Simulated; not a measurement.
# Mo2Cd2, r2SCAN: a self-consistent calculation at fixed positions

Program: an electronic-structure code (development build), plane waves with its own PAW datasets. The cell is a known structure type with other elements put in, at an estimated volume. It was generated, and needn't be a real material.

## Input

Lengths are in Å, energies in eV and positions fractional. Keys for the starting density, mixing and convergence are left out.

```yaml
crystal:
  lattice:
    - [2.896989, 0.0, 0.0]
    - [0.0, 2.896989, 0.0]
    - [0.0, 0.0, 8.932383]
  atoms:
    - { symbol: Mo, position: [0.0, 0.5, 0.608] }
    - { symbol: Mo, position: [0.5, 0.0, 0.392] }
    - { symbol: Cd, position: [0.0, 0.5, 0.13] }
    - { symbol: Cd, position: [0.5, 0.0, 0.87] }
kpoints:
  mp_grid: { grid: [6, 6, 2], shift: [0.5, 0.5, 0.0] }
magnetization:
  spin_polarized: false
scf:
  occupations: { method: fermi_dirac }
  lower_state_search: "off"
hamiltonian:
  pseudopotentials: { kind: paw }
  xc: r2scan
basis:
  ecutwfc: 500
```

## Result

- Free energy: -26469.6102 eV per cell, -6617.4025 eV per atom (its zero depends on the PAW datasets)
- Energy extrapolated to zero smearing: -26469.5303 eV per cell
- Valence electrons: 68
- k-points at the start of the run: 12
- Spin: not polarised

Electrons near each atom are the smooth valence density's integral over a sphere (radii in Å: Mo 1.40, Cd 1.40). The spheres may overlap, only waves up to 11 Å⁻¹ are summed, and the values aren't ionic charges.

| Atom | Electrons |
|---|---|
| Mo 1 | 12.56 |
| Mo 2 | 12.56 |
| Cd 3 | 18.85 |
| Cd 4 | 18.85 |

Long-wave Fourier components of the smooth valence density, as its integral over the cell times exp(-iG·r), in electrons:

| h k l | d, Å | Re | Im |
|---|---|---|---|
| 0 0 1 | 8.932 | 5.74 | 0.00 |
| 0 0 2 | 4.466 | 2.45 | 0.00 |
| 0 0 3 | 2.978 | -13.9 | 0.00 |
| 0 1 1 | 2.756 | 0.00 | 9.79 |
| 0 1 -1 | 2.756 | 0.00 | -9.79 |
| 1 0 1 | 2.756 | 0.00 | -9.79 |
| 1 0 -1 | 2.756 | 0.00 | 9.79 |
| 0 1 2 | 2.430 | 0.00 | 34.2 |
| 0 1 -2 | 2.430 | 0.00 | -34.2 |
| 1 0 2 | 2.430 | 0.00 | -34.2 |
| 1 0 -2 | 2.430 | 0.00 | 34.2 |
| 0 0 4 | 2.233 | -30.3 | 0.00 |
| 0 1 3 | 2.076 | 0.00 | 3.95 |
| 0 1 -3 | 2.076 | 0.00 | -3.95 |

This state isn't known to be the ground state.
